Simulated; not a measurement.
# Pt3Sc, PBE: a self-consistent calculation at fixed positions

Program: an electronic-structure code (development build), plane waves with its own PAW datasets. The cell is a known structure type with other elements put in, at an estimated volume. It was generated, and needn't be a real material.

## Input

Lengths are in Å, energies in eV and positions fractional. Keys for the starting density, mixing and convergence are left out.

```yaml
crystal:
  lattice:
    - [4.082369, 0.0, 0.0]
    - [0.0, 4.082369, 0.0]
    - [0.0, 0.0, 4.082369]
  atoms:
    - { symbol: Pt, position: [0.0, 0.5, 0.5] }
    - { symbol: Pt, position: [0.5, 0.0, 0.5] }
    - { symbol: Pt, position: [0.5, 0.5, 0.0] }
    - { symbol: Sc, position: [0.0, 0.0, 0.0] }
kpoints:
  mp_grid: { grid: [5, 5, 5], shift: [0.0, 0.0, 0.0] }
magnetization:
  spin_polarized: false
scf:
  occupations: { method: fermi_dirac, width: 0.0739 }
  lower_state_search: "off"
hamiltonian:
  pseudopotentials: { kind: paw }
  xc: pbe
basis:
  ecutwfc: 420
```

## Result

- Free energy: -39708.9630 eV per cell, -9927.2407 eV per atom (its zero depends on the PAW datasets)
- Energy extrapolated to zero smearing: -39708.9428 eV per cell
- Valence electrons: 65
- k-points at the start of the run: 10
- Spin: not polarised

Electrons near each atom are the smooth valence density's integral over a sphere (radii in Å: Pt 1.40, Sc 1.40). The spheres may overlap, only waves up to 11 Å⁻¹ are summed, and the values aren't ionic charges.

| Atom | Electrons |
|---|---|
| Pt 1 | 16.95 |
| Pt 2 | 16.95 |
| Pt 3 | 16.95 |
| Sc 4 | 9.63 |

Long-wave Fourier components of the smooth valence density, as its integral over the cell times exp(-iG·r), in electrons:

| h k l | d, Å | Re | Im |
|---|---|---|---|
| 0 0 1 | 4.082 | -5.71 | 0.00 |
| 0 1 0 | 4.082 | -5.71 | 0.00 |
| 1 0 0 | 4.082 | -5.71 | 0.00 |
| 0 1 1 | 2.887 | -4.39 | 0.00 |
| 0 1 -1 | 2.887 | -4.39 | 0.00 |
| 1 0 1 | 2.887 | -4.39 | 0.00 |
| 1 0 -1 | 2.887 | -4.39 | 0.00 |
| 1 1 0 | 2.887 | -4.39 | 0.00 |
| 1 -1 0 | 2.887 | -4.39 | 0.00 |
| 1 1 1 | 2.357 | 29.6 | 0.00 |
| 1 1 -1 | 2.357 | 29.6 | 0.00 |
| 1 -1 1 | 2.357 | 29.6 | 0.00 |
| 1 -1 -1 | 2.357 | 29.6 | 0.00 |
| 0 0 2 | 2.041 | 23.9 | 0.00 |

This state isn't known to be the ground state.
